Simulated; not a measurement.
# OAs2Eu4, PBE +U: a self-consistent calculation at fixed positions

Program: an electronic-structure code (development build), plane waves with its own PAW datasets. The cell matches entry 2106461 of the Crystallography Open Database, at 1.010 times its volume per atom.

## Input

Lengths are in Å, energies in eV and positions fractional. Keys for the starting density, mixing and convergence are left out.

```yaml
crystal:
  lattice:
    - [0.0, 4.809039, 0.0]
    - [4.809039, 0.0, 0.0]
    - [2.40452, 2.40452, -8.124762]
  atoms:
    - { symbol: O, position: [0.5, 0.5, 0.0], spin: 0.0 }
    - { symbol: As, position: [0.1356, 0.1356, 0.7288], spin: 0.0 }
    - { symbol: As, position: [0.8644, 0.8644, 0.2712], spin: 0.0 }
    - { symbol: Eu, position: [0.3261, 0.3261, 0.3478], spin: 7.0 }
    - { symbol: Eu, position: [0.6739, 0.6739, 0.6522], spin: 7.0 }
    - { symbol: Eu, position: [0.5, 0.0, 0.0], spin: 7.0 }
    - { symbol: Eu, position: [0.0, 0.5, 0.0], spin: 7.0 }
kpoints:
  mp_grid: { grid: [4, 4, 3], shift: [0.0, 0.0, 0.5] }
magnetization:
  spin_polarized: true
scf:
  occupations: { method: fermi_dirac }
hamiltonian:
  pseudopotentials: { kind: paw }
  xc: pbe
  hubbard:
    projectors: all-electron-ortho-atomic
    sites: [{ species: Eu, l: f, u_eff: 2.61 }]
    double_counting: amf
basis:
  ecutwfc: 420
```

## Result

- Free energy: -45354.6993 eV per cell, -6479.2428 eV per atom (its zero depends on the PAW datasets)
- Energy extrapolated to zero smearing: -45354.6233 eV per cell
- Valence electrons: 104
- k-points at the start of the run: 17
- Spin: collinear
- Total spin moment of the cell: about 28.0 μB

Electrons near each atom are the smooth valence density's integral over a sphere (radii in Å: O 0.95, As 1.40, Eu 1.40). The spheres may overlap, only waves up to 11 Å⁻¹ are summed, and the values aren't ionic charges. The spin moments are the program's own, from other spheres that don't overlap.

| Atom | Electrons | Spin moment, μB |
|---|---|---|
| O 1 | 5.65 | -0.08 |
| As 2 | 14.02 | -0.12 |
| As 3 | 14.02 | -0.12 |
| Eu 4 | 14.75 | 6.78 |
| Eu 5 | 14.75 | 6.78 |
| Eu 6 | 14.89 | 6.51 |
| Eu 7 | 14.89 | 6.51 |

Long-wave Fourier components of the smooth valence density, as its integral over the cell times exp(-iG·r), in electrons:

| h k l | d, Å | Re | Im |
|---|---|---|---|
| 0 0 1 | 8.125 | 15.1 | 0.00 |
| 0 1 1 | 4.611 | -0.64 | 0.00 |
| 1 0 1 | 4.611 | -0.64 | 0.00 |
| 0 1 0 | 4.611 | -0.64 | 0.00 |
| 1 0 0 | 4.611 | -0.64 | 0.00 |
| 0 0 2 | 4.062 | -1.81 | 0.00 |
| 0 1 -1 | 3.596 | -1.68 | 0.00 |
| 1 0 -1 | 3.596 | -1.68 | 0.00 |
| 0 1 2 | 3.596 | -1.68 | 0.00 |
| 1 0 2 | 3.596 | -1.68 | 0.00 |
| 1 -1 0 | 3.401 | 26.7 | 0.00 |
| 1 1 1 | 3.401 | 26.7 | 0.00 |
| 1 1 0 | 3.137 | -30.0 | 0.00 |
| 1 1 2 | 3.137 | -30.0 | 0.00 |

This state isn't known to be the ground state.
